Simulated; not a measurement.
# O8Mo2Cu2Ba2Br2Cl2, r2SCAN: a self-consistent calculation at fixed positions

Program: an electronic-structure code (development build), plane waves with its own PAW datasets. The cell is a stack of two films. It was generated, and needn't be a real material.

## Input

Lengths are in Å, energies in eV and positions fractional. Keys for the starting density, mixing and convergence are left out.

```yaml
crystal:
  lattice:
    - [5.438545, -0.006156, -0.003165]
    - [0.050433, -4.937996, 0.005218]
    - [-0.007565, -0.013825, 13.002529]
  atoms:
    - { symbol: O, position: [0.280071, 0.906957, 0.369658] }
    - { symbol: O, position: [0.599731, 0.777648, 0.137005] }
    - { symbol: Mo, position: [0.313831, 0.617958, 0.061098] }
    - { symbol: Mo, position: [0.674102, 0.106085, 0.032925] }
    - { symbol: O, position: [0.362062, 0.304717, 0.141055] }
    - { symbol: O, position: [0.488506, 0.377561, 0.369761] }
    - { symbol: Cu, position: [0.771985, 0.583277, 0.251335] }
    - { symbol: Cu, position: [0.081278, 0.095927, 0.258115] }
    - { symbol: O, position: [0.112602, 0.7849, 0.150851] }
    - { symbol: O, position: [0.758862, 0.895606, 0.358134] }
    - { symbol: O, position: [0.016485, 0.424152, 0.349211] }
    - { symbol: O, position: [0.836135, 0.248954, 0.159443] }
    - { symbol: Ba, position: [0.999642, 0.524607, 0.7976] }
    - { symbol: Ba, position: [0.507051, 0.009212, 0.583551] }
    - { symbol: Br, position: [0.008781, 0.501893, 0.495001] }
    - { symbol: Br, position: [0.514966, 0.01062, 0.886813] }
    - { symbol: Cl, position: [0.002449, 0.999166, 0.691769] }
    - { symbol: Cl, position: [0.506118, 0.508788, 0.687457] }
kpoints:
  mp_grid: { grid: [4, 4, 2], shift: [0.0, 0.5, 0.5] }
magnetization:
  spin_polarized: false
scf:
  occupations: { method: fermi_dirac, width: 0.0112 }
  lower_state_search: "off"
hamiltonian:
  pseudopotentials: { kind: paw }
  xc: r2scan
basis:
  ecutwfc: 500
```

## Result

- Free energy: -47416.0061 eV per cell, -2634.2226 eV per atom (its zero depends on the PAW datasets)
- Energy extrapolated to zero smearing: -47416.0026 eV per cell
- Valence electrons: 162
- k-points at the start of the run: 16
- Spin: not polarised

Electrons near each atom are the smooth valence density's integral over a sphere (radii in Å: O 0.95, Mo 1.40, Cu 1.40, Ba 1.40, Br 1.40, Cl 1.28). The spheres may overlap, only waves up to 11 Å⁻¹ are summed, and the values aren't ionic charges.

| Atom | Electrons |
|---|---|
| O 1 | 5.28 |
| O 2 | 5.62 |
| Mo 3 | 13.09 |
| Mo 4 | 12.77 |
| O 5 | 5.57 |
| O 6 | 5.20 |
| Cu 7 | 18.51 |
| Cu 8 | 18.50 |
| O 9 | 5.66 |
| O 10 | 5.30 |
| O 11 | 5.51 |
| O 12 | 5.61 |
| Ba 13 | 7.39 |
| Ba 14 | 7.35 |
| Br 15 | 6.10 |
| Br 16 | 6.46 |
| Cl 17 | 6.35 |
| Cl 18 | 6.35 |

Long-wave Fourier components of the smooth valence density, as its integral over the cell times exp(-iG·r), in electrons:

| h k l | d, Å | Re | Im |
|---|---|---|---|
| 0 0 1 | 13.002 | 11.4 | -52.1 |
| 0 0 2 | 6.501 | -30.3 | -14.9 |
| 1 0 0 | 5.438 | 5.88 | 8.29 |
| 1 0 -1 | 5.019 | -17.0 | 16.0 |
| 1 0 1 | 5.015 | -4.95 | -12.7 |
| 0 1 0 | 4.938 | 0.43 | 0.21 |
| 0 1 1 | 4.620 | 1.01 | 3.31 |
| 0 1 -1 | 4.613 | 2.55 | -1.30 |
| 0 0 3 | 4.334 | 11.6 | 0.75 |
| 1 0 -2 | 4.174 | -27.7 | -17.8 |
| 1 0 2 | 4.169 | -30.4 | 2.30 |
| 0 1 2 | 3.936 | 8.70 | -0.09 |
| 0 1 -2 | 3.928 | 3.02 | 0.20 |
| 1 1 0 | 3.677 | -0.45 | -9.24 |

This state isn't known to be the ground state.
